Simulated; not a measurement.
# Te2Pb2, r2SCAN: a self-consistent calculation at fixed positions

Program: an electronic-structure code (development build), plane waves with its own PAW datasets. The cell is disordered. It was generated, and needn't be a real material.

## Input

Lengths are in Å, energies in eV and positions fractional. Keys for the starting density, mixing and convergence are left out.

```yaml
crystal:
  lattice:
    - [4.925271, 0.146663, 0.366004]
    - [-0.43398, 5.140365, 0.015356]
    - [-0.428289, 0.017053, 5.339814]
  atoms:
    - { symbol: Te, position: [0.717727, 0.396507, 0.58294] }
    - { symbol: Te, position: [0.78839, 0.903475, 0.220819] }
    - { symbol: Pb, position: [0.288987, 0.86911, 0.626873] }
    - { symbol: Pb, position: [0.332028, 0.328661, 0.08173] }
kpoints:
  mp_grid: { grid: [4, 4, 4], shift: [0.0, 0.5, 0.0] }
magnetization:
  spin_polarized: false
scf:
  occupations: { method: gaussian, width: 0.0432 }
  lower_state_search: "off"
hamiltonian:
  pseudopotentials: { kind: paw }
  xc: r2scan
basis:
  ecutwfc: 500
```

## Result

- Free energy: -37831.2871 eV per cell, -9457.8218 eV per atom (its zero depends on the PAW datasets)
- Energy extrapolated to zero smearing: -37831.2860 eV per cell
- Valence electrons: 60
- k-points at the start of the run: 32
- Spin: not polarised

Electrons near each atom are the smooth valence density's integral over a sphere (radii in Å: Te 1.40, Pb 1.40). The spheres may overlap, only waves up to 11 Å⁻¹ are summed, and the values aren't ionic charges.

| Atom | Electrons |
|---|---|
| Te 1 | 14.02 |
| Te 2 | 14.02 |
| Pb 3 | 11.86 |
| Pb 4 | 11.86 |

Long-wave Fourier components of the smooth valence density, as its integral over the cell times exp(-iG·r), in electrons:

| h k l | d, Å | Re | Im |
|---|---|---|---|
| 0 0 1 | 5.356 | -7.12 | -3.92 |
| 0 1 0 | 5.151 | 2.58 | -2.08 |
| 1 0 0 | 4.934 | -7.39 | 5.42 |
| 0 1 1 | 3.736 | 2.25 | -11.4 |
| 0 1 -1 | 3.690 | 0.37 | 2.31 |
| 1 -1 0 | 3.663 | 4.60 | -7.11 |
| 1 0 -1 | 3.638 | -7.33 | -4.92 |
| 1 0 1 | 3.620 | 7.54 | -11.0 |
| 1 1 0 | 3.470 | 4.32 | 3.01 |
| 1 -1 -1 | 3.042 | 3.04 | 28.4 |
| 1 -1 1 | 3.006 | 28.7 | -6.42 |
| 1 1 1 | 2.919 | 6.00 | 27.7 |
| 1 1 -1 | 2.906 | -31.3 | 4.93 |
| 0 0 2 | 2.678 | -0.37 | -22.5 |

This state isn't known to be the ground state.
